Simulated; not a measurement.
# Br4H7N4, a composed functional: a self-consistent calculation at fixed positions

Program: an electronic-structure code (development build), plane waves with its own PAW datasets. The cell is a crystal's, with a point defect. It was generated, and needn't be a real material.

## Input

Lengths are in Å, energies in eV and positions fractional. Keys for the starting density, mixing and convergence are left out.

```yaml
crystal:
  lattice:
    - [5.779944, -0.09239, 0.040039]
    - [-0.113594, 6.951727, 0.057393]
    - [0.039215, 0.045719, 5.645297]
  atoms:
    - { symbol: Br, position: [0.444573, 0.365622, 0.315143] }
    - { symbol: Br, position: [0.612573, 0.645314, 0.814503] }
    - { symbol: Br, position: [0.053751, 0.886754, 0.846774] }
    - { symbol: Br, position: [0.86413, 0.14069, 0.429248] }
    - { symbol: H, position: [0.637634, 0.655989, 0.331983] }
    - { symbol: H, position: [0.36072, 0.295989, 0.845996] }
    - { symbol: H, position: [0.857884, 0.194309, 0.827328] }
    - { symbol: H, position: [0.088235, 0.798669, 0.373055] }
    - { symbol: H, position: [0.509553, 0.029311, 0.15141] }
    - { symbol: H, position: [0.028644, 0.480334, 0.158213] }
    - { symbol: H, position: [0.973148, 0.527526, 0.703575] }
    - { symbol: "N", position: [0.412638, 0.922075, 0.377018] }
    - { symbol: "N", position: [0.592534, 0.151802, 0.898753] }
    - { symbol: "N", position: [0.082588, 0.373086, 0.877273] }
    - { symbol: "N", position: [0.896252, 0.599459, 0.335992] }
kpoints:
  mp_grid: { grid: [3, 3, 3], shift: [0.0, 0.0, 0.5] }
magnetization:
  spin_polarized: false
scf:
  occupations: { method: methfessel_paxton, width: 0.0255 }
  lower_state_search: "off"
hamiltonian:
  pseudopotentials: { kind: paw }
  xc: { exchange: r2scan, correlation: pbe }
basis:
  ecutwfc: 500
```

## Result

- Free energy: -12793.2970 eV per cell, -852.8865 eV per atom (its zero depends on the PAW datasets)
- Energy extrapolated to zero smearing: -12793.2970 eV per cell
- Valence electrons: 55
- k-points at the start of the run: 14
- Spin: not polarised

Electrons near each atom are the smooth valence density's integral over a sphere (radii in Å: Br 1.40, H 0.66, N 1.02). The spheres may overlap, only waves up to 11 Å⁻¹ are summed, and the values aren't ionic charges.

| Atom | Electrons |
|---|---|
| Br 1 | 5.82 |
| Br 2 | 5.82 |
| Br 3 | 5.81 |
| Br 4 | 5.80 |
| H 5 | 0.43 |
| H 6 | 0.42 |
| H 7 | 0.44 |
| H 8 | 0.40 |
| H 9 | 0.48 |
| H 10 | 0.46 |
| H 11 | 0.43 |
| N 12 | 4.15 |
| N 13 | 4.21 |
| N 14 | 4.28 |
| N 15 | 4.30 |

Long-wave Fourier components of the smooth valence density, as the integral over the cell of the density times exp(-iG·r), in electrons:

| h k l | d, Å | Re | Im |
|---|---|---|---|
| 0 1 0 | 6.948 | -0.60 | -2.83 |
| 1 0 0 | 5.777 | 0.35 | 4.83 |
| 0 0 1 | 5.644 | 0.08 | 0.56 |
| 1 -1 0 | 4.515 | -1.22 | -2.80 |
| 0 1 1 | 4.417 | -2.44 | -0.24 |
| 1 1 0 | 4.373 | -1.51 | 0.82 |
| 0 1 -1 | 4.346 | -0.16 | -2.46 |
| 1 0 1 | 4.066 | -0.36 | 1.88 |
| 1 0 -1 | 4.009 | 0.85 | -4.93 |
| 1 -1 1 | 3.526 | -2.36 | 3.04 |
| 1 -1 -1 | 3.525 | 4.29 | -2.90 |
| 1 1 1 | 3.493 | -0.74 | 5.04 |
| 0 2 0 | 3.474 | 0.42 | -0.61 |
| 1 1 -1 | 3.422 | -3.08 | 0.64 |

This state isn't known to be the ground state.
